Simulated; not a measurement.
# HfC, r2SCAN: a self-consistent calculation at fixed positions

Program: an electronic-structure code (development build), plane waves with its own PAW datasets. The cell is a slab in vacuum. It was generated, and needn't be a real material.

## Input

Lengths are in Å, energies in eV and positions fractional. Keys for the starting density, mixing and convergence are left out.

```yaml
crystal:
  lattice:
    - [3.180995, 0.0, 0.0]
    - [0.016536, -4.446002, 0.0]
    - [0.0, 0.0, 17.04322082]
  atoms:
    - { symbol: Hf, position: [0.767325, 0.241124, 0.49873202] }
    - { symbol: C, position: [0.772407, 0.75007, 0.50126798] }
kpoints:
  mp_grid: { grid: [6, 4, 1], shift: [0.0, 0.0, 0.0] }
magnetization:
  spin_polarized: false
scf:
  occupations: { method: fermi_dirac, width: 0.1441 }
  lower_state_search: "off"
hamiltonian:
  pseudopotentials: { kind: paw }
  xc: r2scan
efield:
  axis: 3
  dipole_correction: true
  amplitude: -0.228
basis:
  ecutwfc: 500
```

## Result

- Free energy: -15979.3296 eV per cell, -7989.6648 eV per atom (its zero depends on the PAW datasets)
- Energy extrapolated to zero smearing: -15979.2691 eV per cell
- Valence electrons: 30
- k-points at the start of the run: 14
- Spin: not polarised

Electrons near each atom are the smooth valence density's integral over a sphere (radii in Å: Hf 1.40, C 1.06). The spheres may overlap, only waves up to 11 Å⁻¹ are summed, and the values aren't ionic charges.

| Atom | Electrons |
|---|---|
| Hf 1 | 23.83 |
| C 2 | 3.41 |

Long-wave Fourier components of the smooth valence density, as its integral over the cell times exp(-iG·r), in electrons:

| h k l | d, Å | Re | Im |
|---|---|---|---|
| 0 0 1 | 17.043 | -29.5 | -0.15 |
| 0 0 2 | 8.522 | 28.2 | 0.29 |
| 0 0 3 | 5.681 | -26.3 | -0.43 |
| 0 1 0 | 4.446 | 1.18 | -17.4 |
| 0 1 1 | 4.302 | -1.35 | 17.3 |
| 0 1 -1 | 4.302 | -0.98 | 17.3 |
| 0 0 4 | 4.261 | 24.0 | 0.56 |
| 0 1 2 | 3.942 | 1.49 | -16.9 |
| 0 1 -2 | 3.942 | 0.78 | -16.9 |
| 0 1 3 | 3.501 | -1.58 | 16.3 |
| 0 1 -3 | 3.501 | -0.56 | 16.3 |
| 0 0 5 | 3.409 | -21.6 | -0.66 |
| 1 0 0 | 3.181 | 2.29 | 20.1 |
| 1 0 1 | 3.127 | -2.15 | -20.0 |

This state isn't known to be the ground state.
